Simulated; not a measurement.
# F14I2, a composed functional: a self-consistent calculation at fixed positions

Program: an electronic-structure code (development build), plane waves with its own PAW datasets. The cell is a slab in vacuum. It was generated, and needn't be a real material.

## Input

Lengths are in Å, energies in eV and positions fractional. Keys for the starting density, mixing and convergence are left out.

```yaml
crystal:
  lattice:
    - [5.395948, 0.0, 0.0]
    - [-1.89524, -5.020515, 0.0]
    - [0.0, 0.0, 24.74045923]
  atoms:
    - { symbol: F, position: [0.347937, 0.183761, 0.48946868] }
    - { symbol: F, position: [0.185996, 0.368232, 0.53573787] }
    - { symbol: F, position: [0.841359, 0.668218, 0.36764572] }
    - { symbol: F, position: [0.692432, 0.884199, 0.65643322] }
    - { symbol: I, position: [0.019185, 0.023819, 0.51224205] }
    - { symbol: I, position: [0.499103, 0.502482, 0.34356678] }
    - { symbol: F, position: [0.178838, 0.950325, 0.56863778] }
    - { symbol: F, position: [0.925768, 0.179336, 0.45616438] }
    - { symbol: F, position: [0.680977, 0.454098, 0.62497444] }
    - { symbol: F, position: [0.417063, 0.668404, 0.39985271] }
    - { symbol: F, position: [0.309795, 0.323152, 0.51309022] }
    - { symbol: F, position: [0.796218, 0.795849, 0.34490947] }
    - { symbol: F, position: [0.271713, 0.957192, 0.47351021] }
    - { symbol: F, position: [0.953684, 0.290637, 0.55196064] }
    - { symbol: F, position: [0.764698, 0.437908, 0.38423654] }
    - { symbol: F, position: [0.460389, 0.80882, 0.64205143] }
kpoints:
  mp_grid: { grid: [4, 4, 1], shift: [0.0, 0.5, 0.0] }
magnetization:
  spin_polarized: false
scf:
  occupations: { method: cold, width: 0.2985 }
  lower_state_search: "off"
hamiltonian:
  pseudopotentials: { kind: paw }
  xc: { exchange: r2scan, correlation: pbesol }
efield:
  axis: 3
  dipole_correction: true
basis:
  ecutwfc: 500
```

## Result

- Free energy: -26298.5620 eV per cell, -1643.6601 eV per atom (its zero depends on the PAW datasets)
- Energy extrapolated to zero smearing: -26298.5702 eV per cell
- Valence electrons: 132
- k-points at the start of the run: 8
- Spin: not polarised

Electrons near each atom are the smooth valence density's integral over a sphere (radii in Å: F 0.96, I 1.40). The spheres may overlap, only waves up to 11 Å⁻¹ are summed, and the values aren't ionic charges.

| Atom | Electrons |
|---|---|
| F 1 | 9.42 |
| F 2 | 9.63 |
| F 3 | 9.49 |
| F 4 | 7.09 |
| I 5 | 18.12 |
| I 6 | 16.57 |
| F 7 | 6.88 |
| F 8 | 6.89 |
| F 9 | 6.54 |
| F 10 | 6.86 |
| F 11 | 10.62 |
| F 12 | 8.73 |
| F 13 | 7.64 |
| F 14 | 7.48 |
| F 15 | 7.53 |
| F 16 | 7.10 |

Long-wave Fourier components of the smooth valence density, as its integral over the cell times exp(-iG·r), in electrons:

| h k l | d, Å | Re | Im |
|---|---|---|---|
| 0 0 1 | 24.741 | -106 | -12.3 |
| 0 0 2 | 12.370 | 47.1 | 12.3 |
| 0 0 3 | 8.247 | 1.77 | 0.62 |
| 0 0 4 | 6.185 | -11.9 | -15.9 |
| 1 0 0 | 5.048 | -1.05 | -0.76 |
| 0 1 0 | 5.021 | -1.29 | -3.36 |
| 0 0 5 | 4.948 | -11.5 | 22.4 |
| 1 0 1 | 4.946 | -1.21 | 14.3 |
| 1 0 -1 | 4.946 | -13.4 | 4.19 |
| 0 1 1 | 4.920 | -0.42 | 30.1 |
| 0 1 -1 | 4.920 | -10.5 | -7.75 |
| 1 0 2 | 4.674 | 15.1 | -34.9 |
| 1 0 -2 | 4.674 | 33.9 | -20.0 |
| 0 1 2 | 4.652 | 12.1 | -49.8 |

This state isn't known to be the ground state.
